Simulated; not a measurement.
# V4O10Na2, a composed functional: a self-consistent calculation at fixed positions

Program: an electronic-structure code (development build), plane waves with its own PAW datasets. The cell is strained, with displaced atoms. It was generated, and needn't be a real material.

## Input

Lengths are in Å, energies in eV and positions fractional. Keys for the starting density, mixing and convergence are left out.

```yaml
crystal:
  lattice:
    - [11.38822606, -0.11414619, 0.03344898]
    - [-0.03643071, 3.54640205, 0.0415628]
    - [0.0141946, 0.05526356, 4.78755641]
  atoms:
    - { symbol: V, position: [0.09559952, 0.74480695, 0.60734971] }
    - { symbol: V, position: [0.40019411, 0.77056788, 0.61339542] }
    - { symbol: V, position: [0.6007093, 0.21648522, 0.38546942] }
    - { symbol: V, position: [0.89388114, 0.27663916, 0.39336542] }
    - { symbol: O, position: [0.24894001, 0.72737247, 0.49447207] }
    - { symbol: O, position: [0.747768, 0.23955814, 0.50137373] }
    - { symbol: O, position: [0.11607017, 0.75861036, 0.94551867] }
    - { symbol: O, position: [0.38288305, 0.76676719, 0.94982161] }
    - { symbol: O, position: [0.61811969, 0.2358419, 0.07398717] }
    - { symbol: O, position: [0.88433104, 0.2507948, 0.06668528] }
    - { symbol: O, position: [0.07003753, 0.24973583, 0.50388091] }
    - { symbol: O, position: [0.42859788, 0.24709778, 0.49101483] }
    - { symbol: O, position: [0.56660796, 0.77167144, 0.52021877] }
    - { symbol: O, position: [0.92916241, 0.73357251, 0.50714749] }
    - { symbol: Na, position: [0.25180272, 0.21335509, 0.13273462] }
    - { symbol: Na, position: [0.74768648, 0.74569965, 0.87244295] }
kpoints:
  mp_grid: { grid: [2, 5, 4], shift: [0.0, 0.0, 0.0] }
magnetization:
  spin_polarized: false
scf:
  occupations: { method: fermi_dirac }
  lower_state_search: "off"
hamiltonian:
  pseudopotentials: { kind: paw }
  xc:
    exchange: { pbe: { weight: 1.0, kappa: 0.909, mu: 0.2601 } }
    correlation: lyp
basis:
  ecutwfc: 420
```

## Result

- Free energy: -20422.9096 eV per cell, -1276.4319 eV per atom (its zero depends on the PAW datasets)
- Energy extrapolated to zero smearing: -20422.8202 eV per cell
- Valence electrons: 130
- k-points at the start of the run: 22
- Spin: not polarised

Electrons near each atom are the smooth valence density's integral over a sphere (radii in Å: V 1.40, O 0.95, Na 1.40). The spheres may overlap, only waves up to 11 Å⁻¹ are summed, and the values aren't ionic charges.

| Atom | Electrons |
|---|---|
| V 1 | 14.18 |
| V 2 | 14.25 |
| V 3 | 15.02 |
| V 4 | 14.63 |
| O 5 | 5.76 |
| O 6 | 5.85 |
| O 7 | 5.70 |
| O 8 | 5.73 |
| O 9 | 5.92 |
| O 10 | 5.78 |
| O 11 | 5.80 |
| O 12 | 5.80 |
| O 13 | 5.84 |
| O 14 | 5.83 |
| Na 15 | 8.32 |
| Na 16 | 8.28 |

Long-wave Fourier components of the smooth valence density, as the integral over the cell of the density times exp(-iG·r), in electrons:

| h k l | d, Å | Re | Im |
|---|---|---|---|
| 1 0 0 | 11.386 | -0.28 | 0.55 |
| 2 0 0 | 5.693 | 2.78 | 0.36 |
| 0 0 1 | 4.787 | -33.9 | -0.71 |
| 1 0 1 | 4.422 | 8.51 | 0.04 |
| 1 0 -1 | 4.403 | -9.21 | -0.98 |
| 3 0 0 | 3.795 | 0.50 | -0.75 |
| 2 0 1 | 3.675 | -18.9 | 1.21 |
| 2 0 -1 | 3.652 | -19.3 | -1.71 |
| 0 1 0 | 3.545 | 3.79 | 0.24 |
| 1 -1 0 | 3.405 | -26.8 | -1.64 |
| 1 1 0 | 3.365 | 15.6 | -1.03 |
| 2 -1 0 | 3.037 | -0.55 | -3.89 |
| 3 0 1 | 2.983 | 35.3 | 0.65 |
| 2 1 0 | 2.982 | -0.04 | -1.44 |

This state isn't known to be the ground state.
